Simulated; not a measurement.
# Lu2Cd2O8, a composed functional: a self-consistent calculation at fixed positions

Program: an electronic-structure code (development build), plane waves with its own PAW datasets. The cell is a known structure type with other elements put in, at an estimated volume. It was generated, and needn't be a real material.

## Input

Lengths are in Å, energies in eV and positions fractional. Keys for the starting density, mixing and convergence are left out.

```yaml
crystal:
  lattice:
    - [-3.661608, 3.661608, 3.263586]
    - [3.661608, -3.661608, 3.263586]
    - [3.661608, 3.661608, -3.263586]
  atoms:
    - { symbol: Lu, position: [0.875, 0.125, 0.75] }
    - { symbol: Lu, position: [0.125, 0.875, 0.25] }
    - { symbol: Cd, position: [0.625, 0.375, 0.25] }
    - { symbol: Cd, position: [0.375, 0.625, 0.75] }
    - { symbol: O, position: [0.6403, 0.2051, 0.4352] }
    - { symbol: O, position: [0.2051, 0.2699, 0.5648] }
    - { symbol: O, position: [0.2699, 0.2051, 0.0648] }
    - { symbol: O, position: [0.2051, 0.6403, 0.9352] }
    - { symbol: O, position: [0.3597, 0.7949, 0.5648] }
    - { symbol: O, position: [0.7949, 0.3597, 0.0648] }
    - { symbol: O, position: [0.7301, 0.7949, 0.9352] }
    - { symbol: O, position: [0.7949, 0.7301, 0.4352] }
kpoints:
  mp_grid: { grid: [4, 4, 4], shift: [0.5, 0.5, 0.5] }
magnetization:
  spin_polarized: false
scf:
  occupations: { method: fermi_dirac, width: 0.0224 }
  lower_state_search: "off"
hamiltonian:
  pseudopotentials: { kind: paw }
  xc: { exchange: r2scan, correlation: pbe }
basis:
  ecutwfc: 500
```

## Result

- Free energy: -50551.9824 eV per cell, -4212.6652 eV per atom (its zero depends on the PAW datasets)
- Energy extrapolated to zero smearing: -50551.9682 eV per cell
- Valence electrons: 138
- k-points at the start of the run: 11
- Spin: not polarised

Electrons near each atom are the smooth valence density's integral over a sphere (radii in Å: Lu 1.40, Cd 1.40, O 0.95). The spheres may overlap, only waves up to 11 Å⁻¹ are summed, and the values aren't ionic charges.

| Atom | Electrons |
|---|---|
| Lu 1 | 22.64 |
| Lu 2 | 22.64 |
| Cd 3 | 21.05 |
| Cd 4 | 21.05 |
| O 5 | 5.74 |
| O 6 | 5.74 |
| O 7 | 5.74 |
| O 8 | 5.74 |
| O 9 | 5.74 |
| O 10 | 5.74 |
| O 11 | 5.74 |
| O 12 | 5.74 |

Long-wave Fourier components of the smooth valence density, as its integral over the cell times exp(-iG·r), in electrons:

| h k l | d, Å | Re | Im |
|---|---|---|---|
| 0 1 0 | 4.873 | 3.86 | 0.00 |
| 0 1 -1 | 4.873 | -3.86 | 0.00 |
| 1 0 0 | 4.873 | 3.86 | 0.00 |
| 1 0 -1 | 4.873 | 3.86 | 0.00 |
| 1 -1 1 | 3.662 | -73.6 | 0.00 |
| 1 -1 -1 | 3.662 | 73.6 | 0.00 |
| 0 1 1 | 2.927 | -4.66 | 0.00 |
| 0 1 -2 | 2.927 | 4.66 | 0.00 |
| 1 0 1 | 2.927 | 4.66 | 0.00 |
| 1 0 -2 | 2.927 | 4.66 | 0.00 |
| 1 -2 0 | 2.927 | 4.66 | 0.00 |
| 1 -2 1 | 2.927 | 4.66 | 0.00 |
| 2 -1 0 | 2.927 | 4.66 | 0.00 |
| 2 -1 -1 | 2.927 | -4.66 | 0.00 |

This state isn't known to be the ground state.
